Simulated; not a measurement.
# Sb4Se4I4, a composed functional: a self-consistent calculation at fixed positions

Program: an electronic-structure code (development build), plane waves with its own PAW datasets. The cell matches entry 1008204 of the Crystallography Open Database, at 1.043 times its volume per atom.

## Input

Lengths are in Å, energies in eV and positions fractional. Keys for the starting density, mixing and convergence are left out.

```yaml
crystal:
  lattice:
    - [8.821116, 0.0, 0.0]
    - [0.0, 4.185416, 0.0]
    - [0.0, 0.0, 10.559377]
  atoms:
    - { symbol: Sb, position: [0.1183, 0.25, 0.1285] }
    - { symbol: Sb, position: [0.3817, 0.75, 0.6285] }
    - { symbol: Sb, position: [0.6183, 0.25, 0.3715] }
    - { symbol: Sb, position: [0.8817, 0.75, 0.8715] }
    - { symbol: Se, position: [0.8346, 0.25, 0.0482] }
    - { symbol: Se, position: [0.6654, 0.75, 0.5482] }
    - { symbol: Se, position: [0.3346, 0.25, 0.4518] }
    - { symbol: Se, position: [0.1654, 0.75, 0.9518] }
    - { symbol: I, position: [0.5156, 0.25, 0.8265] }
    - { symbol: I, position: [0.9844, 0.75, 0.3265] }
    - { symbol: I, position: [0.0156, 0.25, 0.6735] }
    - { symbol: I, position: [0.4844, 0.75, 0.1735] }
kpoints:
  mp_grid: { grid: [2, 4, 2], shift: [0.5, 0.0, 0.5] }
magnetization:
  spin_polarized: false
scf:
  occupations: { method: fermi_dirac }
  lower_state_search: "off"
hamiltonian:
  pseudopotentials: { kind: paw }
  xc: { exchange: r2scan, correlation: pbesol }
basis:
  ecutwfc: 500
```

## Result

- Free energy: -78125.1709 eV per cell, -6510.4309 eV per atom (its zero depends on the PAW datasets)
- Energy extrapolated to zero smearing: -78125.1709 eV per cell
- Valence electrons: 192
- k-points at the start of the run: 3
- Spin: not polarised

Electrons near each atom are the smooth valence density's integral over a sphere (radii in Å: Sb 1.40, Se 1.40, I 1.40). The spheres may overlap, only waves up to 11 Å⁻¹ are summed, and the values aren't ionic charges.

| Atom | Electrons |
|---|---|
| Sb 1 | 12.80 |
| Sb 2 | 12.80 |
| Sb 3 | 12.80 |
| Sb 4 | 12.80 |
| Se 5 | 14.99 |
| Se 6 | 14.99 |
| Se 7 | 14.99 |
| Se 8 | 14.99 |
| I 9 | 15.08 |
| I 10 | 15.08 |
| I 11 | 15.08 |
| I 12 | 15.08 |

Long-wave Fourier components of the smooth valence density, as its integral over the cell times exp(-iG·r), in electrons:

| h k l | d, Å | Re | Im |
|---|---|---|---|
| 1 0 1 | 6.770 | 27.1 | 0.00 |
| 1 0 -1 | 6.770 | 27.1 | 0.00 |
| 0 0 2 | 5.280 | 11.2 | 0.00 |
| 1 0 2 | 4.530 | -8.74 | 0.00 |
| 1 0 -2 | 4.530 | 8.74 | 0.00 |
| 2 0 0 | 4.411 | 29.4 | 0.00 |
| 2 0 1 | 4.070 | -8.99 | 0.00 |
| 2 0 -1 | 4.070 | 8.99 | 0.00 |
| 0 1 1 | 3.891 | -1.83 | 0.00 |
| 0 1 -1 | 3.891 | 1.83 | 0.00 |
| 1 1 1 | 3.560 | 23.0 | 0.00 |
| 1 1 -1 | 3.560 | 23.0 | 0.00 |
| 1 -1 1 | 3.560 | -23.0 | 0.00 |
| 1 -1 -1 | 3.560 | -23.0 | 0.00 |

This state isn't known to be the ground state.
